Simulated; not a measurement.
# O2S2Ca2Cu2, r2SCAN +U: a self-consistent calculation at fixed positions

Program: an electronic-structure code (development build), plane waves with its own PAW datasets. The cell is a known structure type with other elements put in, then strained and with its atoms displaced. It was generated, and needn't be a real material.

## Input

Lengths are in Å, energies in eV and positions fractional. Keys for the starting density, mixing and convergence are left out.

```yaml
crystal:
  lattice:
    - [3.934502, 0.008508, -0.00899]
    - [0.008508, 3.831927, 0.000822]
    - [-0.019161, 0.001752, 8.229516]
  atoms:
    - { symbol: O, position: [0.271096, 0.758222, 0.005329] }
    - { symbol: O, position: [0.743682, 0.253017, 0.996584] }
    - { symbol: S, position: [0.233331, 0.250611, 0.670033] }
    - { symbol: S, position: [0.742084, 0.767958, 0.335852] }
    - { symbol: Ca, position: [0.253882, 0.231495, 0.154648] }
    - { symbol: Ca, position: [0.748901, 0.751696, 0.857236] }
    - { symbol: Cu, position: [0.24703, 0.751614, 0.489787], spin: 1.0 }
    - { symbol: Cu, position: [0.747922, 0.253701, 0.507244], spin: -1.0 }
kpoints:
  mp_grid: { grid: [5, 5, 3], shift: [0.5, 0.0, 0.0] }
magnetization:
  spin_polarized: true
scf:
  occupations: { method: fermi_dirac }
hamiltonian:
  pseudopotentials: { kind: paw }
  xc: r2scan
  hubbard:
    projectors: all-electron-ortho-atomic
    sites: [{ species: Cu, l: d, u_eff: 2.54 }]
basis:
  ecutwfc: 500
```

## Result

- Free energy: -19860.2760 eV per cell, -2482.5345 eV per atom (its zero depends on the PAW datasets)
- Energy extrapolated to zero smearing: -19860.1996 eV per cell
- Valence electrons: 82
- k-points at the start of the run: 38
- Spin: collinear
- Total spin moment of the cell: about -1.3 μB

Electrons near each atom are the smooth valence density's integral over a sphere (radii in Å: O 0.95, S 1.32, Ca 1.40, Cu 1.40). The spheres may overlap, only waves up to 11 Å⁻¹ are summed, and the values aren't ionic charges. The spin moments are the program's own, from other spheres that don't overlap.

| Atom | Electrons | Spin moment, μB |
|---|---|---|
| O 1 | 5.57 | -0.56 |
| O 2 | 5.56 | -0.57 |
| S 3 | 5.39 | -0.04 |
| S 4 | 5.44 | -0.04 |
| Ca 5 | 8.55 | 0.00 |
| Ca 6 | 8.61 | 0.00 |
| Cu 7 | 18.71 | -0.03 |
| Cu 8 | 18.71 | -0.03 |

Long-wave Fourier components of the smooth valence density, as its integral over the cell times exp(-iG·r), in electrons:

| h k l | d, Å | Re | Im |
|---|---|---|---|
| 0 0 1 | 8.229 | -19.3 | -0.70 |
| 0 0 2 | 4.115 | 35.0 | 0.94 |
| 1 0 0 | 3.934 | -0.81 | 0.07 |
| 0 1 0 | 3.832 | 1.22 | 0.04 |
| 1 0 -1 | 3.556 | 5.28 | -0.24 |
| 1 0 1 | 3.543 | -7.57 | 0.85 |
| 0 1 1 | 3.474 | -1.80 | -0.59 |
| 0 1 -1 | 3.473 | 3.07 | 1.26 |
| 1 0 -2 | 2.850 | 11.1 | 1.17 |
| 1 0 2 | 2.837 | -12.4 | 0.86 |
| 0 1 2 | 2.805 | -17.1 | 0.59 |
| 0 1 -2 | 2.804 | 16.3 | 1.09 |
| 1 1 0 | 2.751 | 21.6 | -1.26 |
| 0 0 3 | 2.743 | -24.7 | -0.07 |

This state isn't known to be the ground state.
